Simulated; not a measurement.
# Cs4S4Mn2, BLYP: a self-consistent calculation at fixed positions

Program: an electronic-structure code (development build), plane waves with its own PAW datasets. The cell is a known structure type with other elements put in, at an estimated volume. It was generated, and needn't be a real material.

## Input

Lengths are in Å, energies in eV and positions fractional. Keys for the starting density, mixing and convergence are left out.

```yaml
crystal:
  lattice:
    - [0.0, 0.0, 6.866711]
    - [7.659283, 0.0, 0.0]
    - [3.829642, 7.309166, -3.433356]
  atoms:
    - { symbol: Cs, position: [0.14641, 0.18569, 0.29282] }
    - { symbol: Cs, position: [0.85359, 0.81431, 0.70718] }
    - { symbol: Cs, position: [0.35359, 0.47851, 0.70718] }
    - { symbol: Cs, position: [0.64641, 0.52149, 0.29282] }
    - { symbol: S, position: [0.89905, 0.28505, 0.7981] }
    - { symbol: S, position: [0.10095, 0.71495, 0.2019] }
    - { symbol: S, position: [0.60095, 0.08315, 0.2019] }
    - { symbol: S, position: [0.39905, 0.91685, 0.7981] }
    - { symbol: Mn, position: [0.25, 0.0, 0.0] }
    - { symbol: Mn, position: [0.75, 0.0, 0.0] }
kpoints:
  mp_grid: { grid: [3, 3, 3], shift: [0.0, 0.0, 0.5] }
magnetization:
  spin_polarized: false
scf:
  occupations: { method: fermi_dirac }
  lower_state_search: "off"
hamiltonian:
  pseudopotentials: { kind: paw }
  xc: blyp
basis:
  ecutwfc: 420
```

## Result

- Free energy: -34200.9967 eV per cell, -3420.0997 eV per atom (its zero depends on the PAW datasets)
- Energy extrapolated to zero smearing: -34200.6690 eV per cell
- Valence electrons: 90
- k-points at the start of the run: 8
- Spin: not polarised

Electrons near each atom are the smooth valence density's integral over a sphere (radii in Å: Cs 1.40, S 1.32, Mn 1.40). The spheres may overlap, only waves up to 11 Å⁻¹ are summed, and the values aren't ionic charges.

| Atom | Electrons |
|---|---|
| Cs 1 | 6.68 |
| Cs 2 | 6.68 |
| Cs 3 | 6.68 |
| Cs 4 | 6.68 |
| S 5 | 5.17 |
| S 6 | 5.17 |
| S 7 | 5.17 |
| S 8 | 5.17 |
| Mn 9 | 13.91 |
| Mn 10 | 13.91 |

Long-wave Fourier components of the smooth valence density, as its integral over the cell times exp(-iG·r), in electrons:

| h k l | d, Å | Re | Im |
|---|---|---|---|
| 0 0 1 | 7.309 | 26.7 | 0.00 |
| 0 1 0 | 6.784 | 26.1 | 0.00 |
| 0 1 1 | 6.784 | 26.1 | 0.00 |
| 1 1 1 | 4.190 | -2.08 | 0.00 |
| 1 1 -1 | 4.190 | 2.08 | 0.00 |
| 1 -1 0 | 4.190 | 2.08 | 0.00 |
| 1 -1 -2 | 4.190 | -2.08 | 0.00 |
| 0 1 2 | 4.111 | 30.6 | 0.00 |
| 0 1 -1 | 4.111 | 30.6 | 0.00 |
| 0 2 1 | 3.830 | 4.05 | 0.00 |
| 0 0 2 | 3.655 | -3.21 | 0.00 |
| 2 0 -1 | 3.433 | 6.11 | 0.00 |
| 0 2 0 | 3.392 | 21.4 | 0.00 |
| 0 2 2 | 3.392 | 21.4 | 0.00 |

This state isn't known to be the ground state.
